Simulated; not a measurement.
# PdI2Cs2Br4, r2SCAN: a self-consistent calculation at fixed positions

Program: an electronic-structure code (development build), plane waves with its own PAW datasets. The cell is a slab in vacuum. It was generated, and needn't be a real material.

## Input

Lengths are in Å, energies in eV and positions fractional. Keys for the starting density, mixing and convergence are left out.

```yaml
crystal:
  lattice:
    - [7.162473, 0.0, 0.0]
    - [-2.89936, 7.080669, 0.0]
    - [0.0, 0.0, 22.3113031]
  atoms:
    - { symbol: Pd, position: [0.597529, 0.450488, 0.61902718] }
    - { symbol: I, position: [0.257172, 0.749209, 0.42795827] }
    - { symbol: I, position: [0.37229, 0.586717, 0.49723307] }
    - { symbol: Cs, position: [0.941864, 0.088139, 0.5460523] }
    - { symbol: Cs, position: [0.686195, 0.342004, 0.39932943] }
    - { symbol: Br, position: [0.169384, 0.22996, 0.40011771] }
    - { symbol: Br, position: [0.722879, 0.848311, 0.38097282] }
    - { symbol: Br, position: [0.508731, 0.123171, 0.54672715] }
    - { symbol: Br, position: [0.931465, 0.565865, 0.5505067] }
kpoints:
  mp_grid: { grid: [3, 3, 1], shift: [0.0, 0.5, 0.0] }
magnetization:
  spin_polarized: false
scf:
  occupations: { method: fermi_dirac }
  lower_state_search: "off"
hamiltonian:
  pseudopotentials: { kind: paw }
  xc: r2scan
efield:
  axis: 3
  dipole_correction: true
basis:
  ecutwfc: 500
```

## Result

- Free energy: -44588.4219 eV per cell, -4954.2691 eV per atom (its zero depends on the PAW datasets)
- Energy extrapolated to zero smearing: -44588.2793 eV per cell
- Valence electrons: 98
- k-points at the start of the run: 5
- Spin: not polarised

Electrons near each atom are the smooth valence density's integral over a sphere (radii in Å: Pd 1.40, I 1.40, Cs 1.40, Br 1.40). The spheres may overlap, only waves up to 11 Å⁻¹ are summed, and the values aren't ionic charges.

| Atom | Electrons |
|---|---|
| Pd 1 | 16.91 |
| I 2 | 15.24 |
| I 3 | 15.27 |
| Cs 4 | 6.69 |
| Cs 5 | 6.68 |
| Br 6 | 6.01 |
| Br 7 | 5.97 |
| Br 8 | 6.05 |
| Br 9 | 6.03 |

Long-wave Fourier components of the smooth valence density, as its integral over the cell times exp(-iG·r), in electrons:

| h k l | d, Å | Re | Im |
|---|---|---|---|
| 0 0 1 | 22.311 | -84.3 | -2.87 |
| 0 0 2 | 11.156 | 50.3 | 4.67 |
| 0 0 3 | 7.437 | -12.4 | -4.96 |
| 0 1 0 | 7.081 | -23.4 | 5.49 |
| 0 1 1 | 6.749 | 27.6 | -16.2 |
| 0 1 -1 | 6.749 | 11.6 | 3.23 |
| 1 0 0 | 6.628 | -19.3 | -4.09 |
| 1 0 1 | 6.354 | 5.70 | 0.88 |
| 1 0 -1 | 6.354 | 25.6 | 13.3 |
| 1 -1 0 | 6.136 | -0.14 | 0.14 |
| 0 1 2 | 5.978 | -23.7 | 21.7 |
| 0 1 -2 | 5.978 | 2.87 | -4.36 |
| 1 -1 1 | 5.917 | 13.5 | 4.39 |
| 1 -1 -1 | 5.917 | -8.74 | -10.6 |

This state isn't known to be the ground state.
